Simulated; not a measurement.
# Yb2Ni2Al4, PBE: a self-consistent calculation at fixed positions

Program: an electronic-structure code (development build), plane waves with its own PAW datasets. The cell matches entry 8104529 of the Crystallography Open Database, at 1.050 times its volume per atom.

## Input

Lengths are in Å, energies in eV and positions fractional. Keys for the starting density, mixing and convergence are left out.

```yaml
crystal:
  lattice:
    - [2.0530096, 5.02505121, 0.0]
    - [2.0530096, -5.02505121, 0.0]
    - [0.0, 0.0, -6.93517028]
  atoms:
    - { symbol: Yb, position: [0.4359, 0.5641, 0.75] }
    - { symbol: Yb, position: [0.5641, 0.4359, 0.25] }
    - { symbol: Ni, position: [0.7144, 0.2856, 0.75] }
    - { symbol: Ni, position: [0.2856, 0.7144, 0.25] }
    - { symbol: Al, position: [0.151, 0.849, 0.946] }
    - { symbol: Al, position: [0.849, 0.151, 0.446] }
    - { symbol: Al, position: [0.849, 0.151, 0.054] }
    - { symbol: Al, position: [0.151, 0.849, 0.554] }
kpoints:
  mp_grid: { grid: [5, 5, 3], shift: [0.5, 0.5, 0.0] }
magnetization:
  spin_polarized: true
scf:
  occupations: { method: fermi_dirac }
hamiltonian:
  pseudopotentials: { kind: paw }
  xc: pbe
basis:
  ecutwfc: 420
```

## Result

- Free energy: -41423.9365 eV per cell, -5177.9921 eV per atom (its zero depends on the PAW datasets)
- Energy extrapolated to zero smearing: -41423.7753 eV per cell
- Valence electrons: 96
- k-points at the start of the run: 18
- Spin: collinear, with every site's spin moment under 0.01 μB

Electrons near each atom are the smooth valence density's integral over a sphere (radii in Å: Yb 1.40, Ni 1.38, Al 1.40). The spheres may overlap, only waves up to 11 Å⁻¹ are summed, and the values aren't ionic charges.

| Atom | Electrons |
|---|---|
| Yb 1 | 22.09 |
| Yb 2 | 22.09 |
| Ni 3 | 17.82 |
| Ni 4 | 17.82 |
| Al 5 | 2.20 |
| Al 6 | 2.20 |
| Al 7 | 2.20 |
| Al 8 | 2.20 |

Long-wave Fourier components of the smooth valence density, as its integral over the cell times exp(-iG·r), in electrons:

| h k l | d, Å | Re | Im |
|---|---|---|---|
| 1 -1 0 | 5.025 | -3.08 | 0.00 |
| 1 -1 1 | 4.069 | -12.6 | 0.00 |
| 1 -1 -1 | 4.069 | 12.6 | 0.00 |
| 0 1 0 | 3.801 | -38.2 | 0.00 |
| 1 0 0 | 3.801 | -38.2 | 0.00 |
| 0 0 2 | 3.468 | -62.0 | 0.00 |
| 0 1 1 | 3.333 | 13.5 | 0.00 |
| 0 1 -1 | 3.333 | -13.5 | 0.00 |
| 1 0 1 | 3.333 | -13.5 | 0.00 |
| 1 0 -1 | 3.333 | 13.5 | 0.00 |
| 1 -1 2 | 2.854 | 1.51 | 0.00 |
| 1 -1 -2 | 2.854 | 1.51 | 0.00 |
| 1 -2 0 | 2.596 | 4.27 | 0.00 |
| 2 -1 0 | 2.596 | 4.27 | 0.00 |

This state isn't known to be the ground state.
